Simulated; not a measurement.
# Y2LuB2, r2SCAN: a self-consistent calculation at fixed positions

Program: an electronic-structure code (development build), plane waves with its own PAW datasets. The cell is a known structure type with other elements put in, at an estimated volume. It was generated, and needn't be a real material.

## Input

Lengths are in Å, energies in eV and positions fractional. Keys for the starting density, mixing and convergence are left out.

```yaml
crystal:
  lattice:
    - [0.0, 4.089909, 0.0]
    - [4.089909, 0.0, 0.0]
    - [2.044954, 2.044954, -5.428276]
  atoms:
    - { symbol: "Y", position: [0.75, 0.25, 0.5] }
    - { symbol: "Y", position: [0.25, 0.75, 0.5] }
    - { symbol: Lu, position: [0.0, 0.0, 0.0] }
    - { symbol: B, position: [0.375, 0.375, 0.25] }
    - { symbol: B, position: [0.625, 0.625, 0.75] }
kpoints:
  mp_grid: { grid: [5, 5, 4], shift: [0.0, 0.0, 0.0] }
magnetization:
  spin_polarized: false
scf:
  occupations: { method: fermi_dirac }
  lower_state_search: "off"
hamiltonian:
  pseudopotentials: { kind: paw }
  xc: r2scan
basis:
  ecutwfc: 500
```

## Result

- Free energy: -22773.4299 eV per cell, -4554.6860 eV per atom (its zero depends on the PAW datasets)
- Energy extrapolated to zero smearing: -22773.3867 eV per cell
- Valence electrons: 53
- k-points at the start of the run: 33
- Spin: not polarised

Electrons near each atom are the smooth valence density's integral over a sphere (radii in Å: Y 1.40, Lu 1.40, B 1.15). The spheres may overlap, only waves up to 11 Å⁻¹ are summed, and the values aren't ionic charges.

| Atom | Electrons |
|---|---|
| Y 1 | 9.38 |
| Y 2 | 9.38 |
| Lu 3 | 22.72 |
| B 4 | 2.64 |
| B 5 | 2.64 |

Long-wave Fourier components of the smooth valence density, as its integral over the cell times exp(-iG·r), in electrons:

| h k l | d, Å | Re | Im |
|---|---|---|---|
| 0 0 1 | 5.428 | 4.74 | 0.00 |
| 0 1 0 | 3.827 | 16.6 | 0.00 |
| 0 1 1 | 3.827 | 16.6 | 0.00 |
| 1 0 0 | 3.827 | 16.6 | 0.00 |
| 1 0 1 | 3.827 | 16.6 | 0.00 |
| 1 -1 0 | 2.892 | 9.32 | 0.00 |
| 1 1 1 | 2.892 | 9.31 | 0.00 |
| 0 0 2 | 2.714 | 22.9 | 0.00 |
| 0 1 2 | 2.710 | 17.8 | 0.00 |
| 0 1 -1 | 2.710 | 17.8 | 0.00 |
| 1 0 2 | 2.710 | 17.8 | 0.00 |
| 1 0 -1 | 2.710 | 17.8 | 0.00 |
| 1 -1 1 | 2.552 | 23.9 | 0.00 |
| 1 -1 -1 | 2.552 | 23.9 | 0.00 |

This state isn't known to be the ground state.
